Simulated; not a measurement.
# KAlS2O8, PBE: a self-consistent calculation at fixed positions

Program: an electronic-structure code (development build), plane waves with its own PAW datasets. The cell is strained, with displaced atoms. It was generated, and needn't be a real material.

## Input

Lengths are in Å, energies in eV and positions fractional. Keys for the starting density, mixing and convergence are left out.

```yaml
crystal:
  lattice:
    - [4.74583, -0.028799, 0.014215]
    - [-2.397856, 4.104794, -0.011408]
    - [0.024043, -0.0084, 7.927937]
  atoms:
    - { symbol: K, position: [0.024683, 0.98023, 0.005941] }
    - { symbol: Al, position: [0.009916, 0.015297, 0.474039] }
    - { symbol: S, position: [0.330036, 0.681895, 0.231914] }
    - { symbol: S, position: [0.660767, 0.356424, 0.776714] }
    - { symbol: O, position: [0.34336, 0.685937, 0.016866] }
    - { symbol: O, position: [0.635024, 0.359908, 0.989199] }
    - { symbol: O, position: [0.309246, 0.319024, 0.3201] }
    - { symbol: O, position: [0.676241, 0.995996, 0.316172] }
    - { symbol: O, position: [0.044973, 0.702994, 0.32557] }
    - { symbol: O, position: [0.366922, 0.304833, 0.698136] }
    - { symbol: O, position: [0.965338, 0.639952, 0.678752] }
    - { symbol: O, position: [0.692098, 0.044206, 0.668274] }
kpoints:
  mp_grid: { grid: [5, 5, 3], shift: [0.5, 0.5, 0.0] }
magnetization:
  spin_polarized: false
scf:
  occupations: { method: fermi_dirac }
  lower_state_search: "off"
hamiltonian:
  pseudopotentials: { kind: paw }
  xc: pbe
basis:
  ecutwfc: 420
```

## Result

- Free energy: -8412.5451 eV per cell, -701.0454 eV per atom (its zero depends on the PAW datasets)
- Energy extrapolated to zero smearing: -8412.5415 eV per cell
- Valence electrons: 72
- k-points at the start of the run: 38
- Spin: not polarised

Electrons near each atom are the smooth valence density's integral over a sphere (radii in Å: K 1.40, Al 1.40, S 1.32, O 0.95). The spheres may overlap, only waves up to 11 Å⁻¹ are summed, and the values aren't ionic charges.

| Atom | Electrons |
|---|---|
| K 1 | 7.94 |
| Al 2 | 2.34 |
| S 3 | 6.88 |
| S 4 | 8.08 |
| O 5 | 5.54 |
| O 6 | 5.62 |
| O 7 | 5.63 |
| O 8 | 5.67 |
| O 9 | 5.79 |
| O 10 | 5.96 |
| O 11 | 5.75 |
| O 12 | 5.59 |

Long-wave Fourier components of the smooth valence density, as the integral over the cell of the density times exp(-iG·r), in electrons:

| h k l | d, Å | Re | Im |
|---|---|---|---|
| 0 0 1 | 7.928 | 4.23 | -0.70 |
| 1 -1 0 | 4.127 | -0.28 | -4.73 |
| 0 1 0 | 4.090 | -0.11 | -0.16 |
| 1 0 0 | 4.083 | -1.98 | -0.95 |
| 0 0 2 | 3.964 | -8.85 | 0.06 |
| 1 -1 1 | 3.670 | 11.0 | -2.00 |
| 1 -1 -1 | 3.651 | -6.55 | -2.41 |
| 0 1 -1 | 3.638 | -9.17 | 4.22 |
| 1 0 1 | 3.636 | -10.4 | -3.19 |
| 0 1 1 | 3.632 | 6.87 | -0.96 |
| 1 0 -1 | 3.624 | 6.76 | -0.56 |
| 1 -1 2 | 2.868 | 3.98 | 1.11 |
| 1 0 2 | 2.850 | 3.38 | -0.11 |
| 1 -1 -2 | 2.850 | 1.72 | -2.26 |

This state isn't known to be the ground state.
